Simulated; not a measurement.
# CdN2Tb2, LDA: a self-consistent calculation at fixed positions

Program: an electronic-structure code (development build), plane waves with its own PAW datasets. The cell is a known structure type with other elements put in, at an estimated volume. It was generated, and needn't be a real material.

## Input

Lengths are in Å, energies in eV and positions fractional. Keys for the starting density, mixing and convergence are left out.

```yaml
crystal:
  lattice:
    - [4.211174, 4.211174, 0.0]
    - [4.211174, -4.211174, 0.0]
    - [0.0, 0.0, -4.068339]
  atoms:
    - { symbol: Cd, position: [0.0, 0.0, 0.0] }
    - { symbol: "N", position: [0.25, 0.75, 0.0] }
    - { symbol: "N", position: [0.75, 0.25, 0.0] }
    - { symbol: Tb, position: [0.233, 0.233, 0.5] }
    - { symbol: Tb, position: [0.767, 0.767, 0.5] }
kpoints:
  mp_grid: { grid: [3, 3, 5], shift: [0.5, 0.5, 0.5] }
magnetization:
  spin_polarized: false
scf:
  occupations: { method: gaussian, width: 0.1129 }
  lower_state_search: "off"
hamiltonian:
  pseudopotentials: { kind: paw }
  xc: lda
basis:
  ecutwfc: 420
```

## Result

- Free energy: -28315.6738 eV per cell, -5663.1348 eV per atom (its zero depends on the PAW datasets)
- Energy extrapolated to zero smearing: -28315.2947 eV per cell
- Valence electrons: 68
- k-points at the start of the run: 12
- Spin: not polarised

Electrons near each atom are the smooth valence density's integral over a sphere (radii in Å: Cd 1.40, N 1.02, Tb 1.40). The spheres may overlap, only waves up to 11 Å⁻¹ are summed, and the values aren't ionic charges.

| Atom | Electrons |
|---|---|
| Cd 1 | 19.24 |
| N 2 | 4.36 |
| N 3 | 4.36 |
| Tb 4 | 16.78 |
| Tb 5 | 16.78 |

Long-wave Fourier components of the smooth valence density, as its integral over the cell times exp(-iG·r), in electrons:

| h k l | d, Å | Re | Im |
|---|---|---|---|
| 0 1 0 | 5.955 | 21.4 | 0.00 |
| 1 0 0 | 5.955 | 21.4 | 0.00 |
| 1 1 0 | 4.211 | -3.20 | 0.00 |
| 1 -1 0 | 4.211 | 36.0 | 0.00 |
| 0 0 1 | 4.068 | -3.78 | 0.00 |
| 0 1 1 | 3.359 | 11.6 | 0.00 |
| 0 1 -1 | 3.359 | 11.6 | 0.00 |
| 1 0 1 | 3.359 | 11.6 | 0.00 |
| 1 0 -1 | 3.359 | 11.6 | 0.00 |
| 0 2 0 | 2.978 | -16.2 | 0.00 |
| 2 0 0 | 2.978 | -16.2 | 0.00 |
| 1 1 1 | 2.926 | 41.9 | 0.00 |
| 1 1 -1 | 2.926 | 41.9 | 0.00 |
| 1 -1 1 | 2.926 | -16.4 | 0.00 |

This state isn't known to be the ground state.
